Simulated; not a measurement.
# Fe2C2O6, r2SCAN: a self-consistent calculation at fixed positions

Program: an electronic-structure code (development build), plane waves with its own PAW datasets. The cell matches entry 9015056 of the Crystallography Open Database, at 0.991 times its volume per atom.

## Input

Lengths are in Å, energies in eV and positions fractional. Keys for the starting density, mixing and convergence are left out.

```yaml
crystal:
  lattice:
    - [2.17107164, 1.25346859, 4.16765992]
    - [-2.17107164, 1.25346859, 4.16765992]
    - [0.0, -2.50693717, 4.16765992]
  atoms:
    - { symbol: Fe, position: [0.0, 0.0, 0.0] }
    - { symbol: Fe, position: [0.5, 0.5, 0.5] }
    - { symbol: C, position: [0.25, 0.25, 0.25] }
    - { symbol: C, position: [0.75, 0.75, 0.75] }
    - { symbol: O, position: [0.5398, 0.9602, 0.25] }
    - { symbol: O, position: [0.25, 0.5398, 0.9602] }
    - { symbol: O, position: [0.9602, 0.25, 0.5398] }
    - { symbol: O, position: [0.4602, 0.0398, 0.75] }
    - { symbol: O, position: [0.75, 0.4602, 0.0398] }
    - { symbol: O, position: [0.0398, 0.75, 0.4602] }
kpoints:
  mp_grid: { grid: [5, 5, 5], shift: [0.0, 0.0, 0.0] }
magnetization:
  spin_polarized: false
scf:
  occupations: { method: fermi_dirac }
  lower_state_search: "off"
hamiltonian:
  pseudopotentials: { kind: paw }
  xc: r2scan
basis:
  ecutwfc: 500
```

## Result

- Free energy: -12881.3452 eV per cell, -1288.1345 eV per atom (its zero depends on the PAW datasets)
- Energy extrapolated to zero smearing: -12881.3449 eV per cell
- Valence electrons: 76
- k-points at the start of the run: 19
- Spin: not polarised

Electrons near each atom are the smooth valence density's integral over a sphere (radii in Å: Fe 1.40, C 1.06, O 0.95). The spheres may overlap, only waves up to 11 Å⁻¹ are summed, and the values aren't ionic charges.

| Atom | Electrons |
|---|---|
| Fe 1 | 17.60 |
| Fe 2 | 17.60 |
| C 3 | 6.35 |
| C 4 | 6.35 |
| O 5 | 6.19 |
| O 6 | 6.19 |
| O 7 | 6.19 |
| O 8 | 6.19 |
| O 9 | 6.19 |
| O 10 | 6.19 |

Long-wave Fourier components of the smooth valence density, as its integral over the cell times exp(-iG·r), in electrons:

| h k l | d, Å | Re | Im |
|---|---|---|---|
| 0 1 1 | 3.222 | 14.7 | 0.00 |
| 1 0 1 | 3.222 | 14.7 | 0.00 |
| 1 1 0 | 3.222 | 14.7 | 0.00 |
| 1 1 2 | 2.404 | 26.7 | 0.00 |
| 1 2 1 | 2.404 | 26.7 | 0.00 |
| 2 1 1 | 2.404 | 26.7 | 0.00 |
| 1 -1 0 | 2.171 | 11.6 | 0.00 |
| 0 1 -1 | 2.171 | 11.6 | 0.00 |
| 1 0 -1 | 2.171 | 11.6 | 0.00 |
| 2 2 2 | 2.084 | -4.13 | 0.00 |
| 0 1 2 | 1.925 | -14.1 | 0.00 |
| 0 2 1 | 1.925 | 14.1 | 0.00 |
| 1 0 2 | 1.925 | 14.1 | 0.00 |
| 2 0 1 | 1.925 | -14.1 | 0.00 |

This state isn't known to be the ground state.
